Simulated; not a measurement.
# Se8La4Au4, PBE: a self-consistent calculation at fixed positions

Program: an electronic-structure code (development build), plane waves with its own PAW datasets. The cell is a known structure type with other elements put in, at an estimated volume. It was generated, and needn't be a real material.

## Input

Lengths are in Å, energies in eV and positions fractional. Keys for the starting density, mixing and convergence are left out.

```yaml
crystal:
  lattice:
    - [6.931526, 0.0, 0.0]
    - [0.0, 7.71224, 0.0]
    - [-0.96592, 0.0, 7.265326]
  atoms:
    - { symbol: Se, position: [0.58664, 0.27418, 0.00057] }
    - { symbol: Se, position: [0.41336, 0.77418, 0.49943] }
    - { symbol: Se, position: [0.41336, 0.72582, 0.99943] }
    - { symbol: Se, position: [0.58664, 0.22582, 0.50057] }
    - { symbol: La, position: [0.30828, 0.04995, 0.19935] }
    - { symbol: La, position: [0.69172, 0.54995, 0.30065] }
    - { symbol: La, position: [0.69172, 0.95005, 0.80065] }
    - { symbol: La, position: [0.30828, 0.45005, 0.69935] }
    - { symbol: Se, position: [0.09587, 0.38951, 0.27735] }
    - { symbol: Se, position: [0.90413, 0.88951, 0.22265] }
    - { symbol: Se, position: [0.90413, 0.61049, 0.72265] }
    - { symbol: Se, position: [0.09587, 0.11049, 0.77735] }
    - { symbol: Au, position: [0.072, 0.6621, 0.0522] }
    - { symbol: Au, position: [0.928, 0.1621, 0.4478] }
    - { symbol: Au, position: [0.928, 0.3379, 0.9478] }
    - { symbol: Au, position: [0.072, 0.8379, 0.5522] }
kpoints:
  mp_grid: { grid: [3, 3, 3], shift: [0.5, 0.5, 0.0] }
magnetization:
  spin_polarized: false
scf:
  occupations: { method: fermi_dirac }
  lower_state_search: "off"
hamiltonian:
  pseudopotentials: { kind: paw }
  xc: pbe
basis:
  ecutwfc: 420
```

## Result

- Free energy: -121369.1650 eV per cell, -7585.5728 eV per atom (its zero depends on the PAW datasets)
- Energy extrapolated to zero smearing: -121369.1630 eV per cell
- Valence electrons: 248
- k-points at the start of the run: 10
- Spin: not polarised

Electrons near each atom are the smooth valence density's integral over a sphere (radii in Å: Se 1.40, La 1.40, Au 1.40). The spheres may overlap, only waves up to 11 Å⁻¹ are summed, and the values aren't ionic charges.

| Atom | Electrons |
|---|---|
| Se 1 | 15.19 |
| Se 2 | 15.19 |
| Se 3 | 15.19 |
| Se 4 | 15.19 |
| La 5 | 8.17 |
| La 6 | 8.17 |
| La 7 | 8.17 |
| La 8 | 8.17 |
| Se 9 | 15.19 |
| Se 10 | 15.19 |
| Se 11 | 15.19 |
| Se 12 | 15.19 |
| Au 13 | 18.01 |
| Au 14 | 18.01 |
| Au 15 | 18.01 |
| Au 16 | 18.01 |

Long-wave Fourier components of the smooth valence density, as its integral over the cell times exp(-iG·r), in electrons:

| h k l | d, Å | Re | Im |
|---|---|---|---|
| 1 0 0 | 6.871 | 47.3 | 0.00 |
| 0 1 1 | 5.288 | -24.0 | 0.00 |
| 0 1 -1 | 5.288 | -24.0 | 0.00 |
| 1 1 0 | 5.130 | 23.6 | 0.00 |
| 1 -1 0 | 5.130 | -23.6 | 0.00 |
| 1 1 -1 | 4.400 | -22.0 | 0.00 |
| 1 -1 -1 | 4.400 | -22.0 | 0.00 |
| 1 1 1 | 4.009 | -9.77 | 0.00 |
| 1 -1 1 | 4.009 | -9.77 | 0.00 |
| 0 2 0 | 3.856 | -45.8 | 0.00 |
| 0 0 2 | 3.633 | 28.7 | 0.00 |
| 2 0 0 | 3.436 | 56.6 | 0.00 |
| 0 2 1 | 3.406 | 19.9 | 0.00 |
| 0 2 -1 | 3.406 | -19.9 | 0.00 |

This state isn't known to be the ground state.
